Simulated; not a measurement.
# Th2O2S2, r2SCAN: a self-consistent calculation at fixed positions

Program: an electronic-structure code (development build), plane waves with its own PAW datasets. The cell is disordered. It was generated, and needn't be a real material.

## Input

Lengths are in Å, energies in eV and positions fractional. Keys for the starting density, mixing and convergence are left out.

```yaml
crystal:
  lattice:
    - [5.411111, 0.5585, -0.508268]
    - [0.535669, 5.055858, -0.008373]
    - [0.170206, 0.207365, 4.150923]
  atoms:
    - { symbol: Th, position: [0.299336, 0.907191, 0.631625] }
    - { symbol: Th, position: [0.655038, 0.417055, 0.177868] }
    - { symbol: O, position: [0.228208, 0.367941, 0.901403] }
    - { symbol: O, position: [0.191475, 0.381252, 0.319915] }
    - { symbol: S, position: [0.91491, 0.886809, 0.064143] }
    - { symbol: S, position: [0.815801, 0.801967, 0.562567] }
kpoints:
  mp_grid: { grid: [4, 4, 4], shift: [0.0, 0.5, 0.0] }
magnetization:
  spin_polarized: false
scf:
  occupations: { method: cold, width: 0.0603 }
  lower_state_search: "off"
hamiltonian:
  pseudopotentials: { kind: paw }
  xc: r2scan
basis:
  ecutwfc: 500
```

## Result

- Free energy: -29438.5195 eV per cell, -4906.4199 eV per atom (its zero depends on the PAW datasets)
- Energy extrapolated to zero smearing: -29438.5204 eV per cell
- Valence electrons: 48
- k-points at the start of the run: 32
- Spin: not polarised

Electrons near each atom are the smooth valence density's integral over a sphere (radii in Å: Th 1.40, O 0.95, S 1.32). The spheres may overlap, only waves up to 11 Å⁻¹ are summed, and the values aren't ionic charges.

| Atom | Electrons |
|---|---|
| Th 1 | 8.53 |
| Th 2 | 8.49 |
| O 3 | 5.48 |
| O 4 | 5.49 |
| S 5 | 5.69 |
| S 6 | 5.73 |

Long-wave Fourier components of the smooth valence density, as its integral over the cell times exp(-iG·r), in electrons:

| h k l | d, Å | Re | Im |
|---|---|---|---|
| 1 0 0 | 5.337 | 1.59 | -4.99 |
| 0 1 0 | 4.965 | -3.09 | -0.02 |
| 0 0 1 | 4.147 | 0.48 | -2.69 |
| 1 1 0 | 4.086 | -3.17 | 2.66 |
| 1 0 -1 | 3.373 | -4.11 | 2.02 |
| 1 -1 0 | 3.307 | 7.59 | -0.20 |
| 0 1 1 | 3.287 | -8.97 | 2.00 |
| 1 0 1 | 3.184 | 5.33 | 0.81 |
| 0 1 -1 | 3.088 | 0.82 | -10.7 |
| 1 1 1 | 2.920 | 3.73 | 1.70 |
| 1 1 -1 | 2.901 | 0.41 | 5.11 |
| 1 -1 -1 | 2.691 | 2.79 | 2.48 |
| 2 0 0 | 2.668 | -10.8 | -1.69 |
| 2 1 0 | 2.587 | -3.13 | 11.5 |

This state isn't known to be the ground state.
